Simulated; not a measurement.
# Sr2Cd2, r2SCAN: a self-consistent calculation at fixed positions

Program: an electronic-structure code (development build), plane waves with its own PAW datasets. The cell is strained, with displaced atoms. It was generated, and needn't be a real material.

## Input

Lengths are in Å, energies in eV and positions fractional. Keys for the starting density, mixing and convergence are left out.

```yaml
crystal:
  lattice:
    - [3.86909, 0.000605, -3.901651]
    - [0.014467, 3.902911, 0.013862]
    - [3.886183, 0.028329, 3.918743]
  atoms:
    - { symbol: Sr, position: [0.051594, 0.520784, 0.562404] }
    - { symbol: Sr, position: [0.479884, 0.476192, 0.065001] }
    - { symbol: Cd, position: [0.00882, 0.016568, 0.015412] }
    - { symbol: Cd, position: [0.440697, 0.923933, 0.478326] }
kpoints:
  mp_grid: { grid: [4, 5, 3], shift: [0.5, 0.0, 0.0] }
magnetization:
  spin_polarized: false
scf:
  occupations: { method: fermi_dirac }
  lower_state_search: "off"
hamiltonian:
  pseudopotentials: { kind: paw }
  xc: r2scan
basis:
  ecutwfc: 500
```

## Result

- Free energy: -23646.5927 eV per cell, -5911.6482 eV per atom (its zero depends on the PAW datasets)
- Energy extrapolated to zero smearing: -23646.5506 eV per cell
- Valence electrons: 60
- k-points at the start of the run: 30
- Spin: not polarised

Electrons near each atom are the smooth valence density's integral over a sphere (radii in Å: Sr 1.40, Cd 1.40). The spheres may overlap, only waves up to 11 Å⁻¹ are summed, and the values aren't ionic charges.

| Atom | Electrons |
|---|---|
| Sr 1 | 8.13 |
| Sr 2 | 8.10 |
| Cd 3 | 18.80 |
| Cd 4 | 18.89 |

Long-wave Fourier components of the smooth valence density, as its integral over the cell times exp(-iG·r), in electrons:

| h k l | d, Å | Re | Im |
|---|---|---|---|
| 0 0 1 | 5.519 | 0.04 | -4.20 |
| 1 0 0 | 5.495 | 0.84 | -10.7 |
| 1 0 -1 | 3.910 | 19.8 | 0.85 |
| 0 1 0 | 3.903 | 17.6 | 5.46 |
| 1 0 1 | 3.877 | 18.9 | 10.8 |
| 0 1 1 | 3.202 | 1.84 | -12.1 |
| 1 1 0 | 3.182 | 4.92 | -9.32 |
| 1 -1 0 | 3.181 | 0.16 | 2.94 |
| 0 1 -1 | 3.171 | 1.39 | -6.13 |
| 1 -1 -1 | 2.772 | 32.8 | 1.18 |
| 1 1 1 | 2.761 | 26.0 | 3.71 |
| 0 0 2 | 2.759 | 30.3 | -4.94 |
| 1 1 -1 | 2.752 | 29.4 | 9.83 |
| 2 0 0 | 2.747 | 29.0 | 5.71 |

This state isn't known to be the ground state.
